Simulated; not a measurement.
# Ca4Cd2As4, a composed functional: a self-consistent calculation at fixed positions

Program: an electronic-structure code (development build), plane waves with its own PAW datasets. The cell matches entry 4326002 of the Crystallography Open Database, at 0.972 times its volume per atom.

## Input

Lengths are in Å, energies in eV and positions fractional. Keys for the starting density, mixing and convergence are left out.

```yaml
crystal:
  lattice:
    - [4.275057, 0.0, 0.0]
    - [2.137528, -8.174289, 0.0]
    - [0.0, 0.0, -7.073558]
  atoms:
    - { symbol: Ca, position: [0.30024, 0.39952, 0.4339] }
    - { symbol: Ca, position: [0.69976, 0.60048, 0.9339] }
    - { symbol: Ca, position: [0.46813, 0.06374, 0.77097] }
    - { symbol: Ca, position: [0.53187, 0.93626, 0.27097] }
    - { symbol: Cd, position: [0.09918, 0.80164, 0.60716] }
    - { symbol: Cd, position: [0.90082, 0.19836, 0.10716] }
    - { symbol: As, position: [0.06407, 0.87186, 0.98353] }
    - { symbol: As, position: [0.93593, 0.12814, 0.48353] }
    - { symbol: As, position: [0.32003, 0.35994, 0.99999] }
    - { symbol: As, position: [0.67997, 0.64006, 0.49999] }
kpoints:
  mp_grid: { grid: [4, 3, 3], shift: [0.0, 0.0, 0.0] }
magnetization:
  spin_polarized: false
scf:
  occupations: { method: fermi_dirac }
  lower_state_search: "off"
hamiltonian:
  pseudopotentials: { kind: paw }
  xc: { exchange: r2scan, correlation: pbe }
basis:
  ecutwfc: 500
```

## Result

- Free energy: -43290.3768 eV per cell, -4329.0377 eV per atom (its zero depends on the PAW datasets)
- Energy extrapolated to zero smearing: -43290.3768 eV per cell
- Valence electrons: 140
- k-points at the start of the run: 14
- Spin: not polarised

Electrons near each atom are the smooth valence density's integral over a sphere (radii in Å: Ca 1.40, Cd 1.40, As 1.40). The spheres may overlap, only waves up to 11 Å⁻¹ are summed, and the values aren't ionic charges.

| Atom | Electrons |
|---|---|
| Ca 1 | 8.37 |
| Ca 2 | 8.37 |
| Ca 3 | 8.45 |
| Ca 4 | 8.45 |
| Cd 5 | 18.84 |
| Cd 6 | 18.84 |
| As 7 | 14.22 |
| As 8 | 14.22 |
| As 9 | 14.24 |
| As 10 | 14.24 |

Long-wave Fourier components of the smooth valence density, as the integral over the cell of the density times exp(-iG·r), in electrons:

| h k l | d, Å | Re | Im |
|---|---|---|---|
| 0 1 0 | 8.174 | 15.6 | 0.00 |
| 0 1 1 | 5.349 | -20.1 | -19.4 |
| 0 1 -1 | 5.349 | 20.1 | -19.4 |
| 1 0 0 | 4.136 | 19.8 | 0.00 |
| 1 1 0 | 4.136 | 19.8 | 0.00 |
| 0 2 0 | 4.087 | -16.9 | 0.00 |
| 1 0 1 | 3.570 | 9.34 | -4.99 |
| 1 0 -1 | 3.570 | -9.34 | -4.99 |
| 1 1 1 | 3.570 | -9.34 | 4.99 |
| 1 1 -1 | 3.570 | 9.34 | 4.99 |
| 0 2 1 | 3.539 | 0.37 | 18.2 |
| 0 2 -1 | 3.539 | -0.37 | 18.2 |
| 0 0 2 | 3.537 | 47.3 | -11.6 |
| 1 2 0 | 3.364 | 20.2 | 0.00 |

This state isn't known to be the ground state.
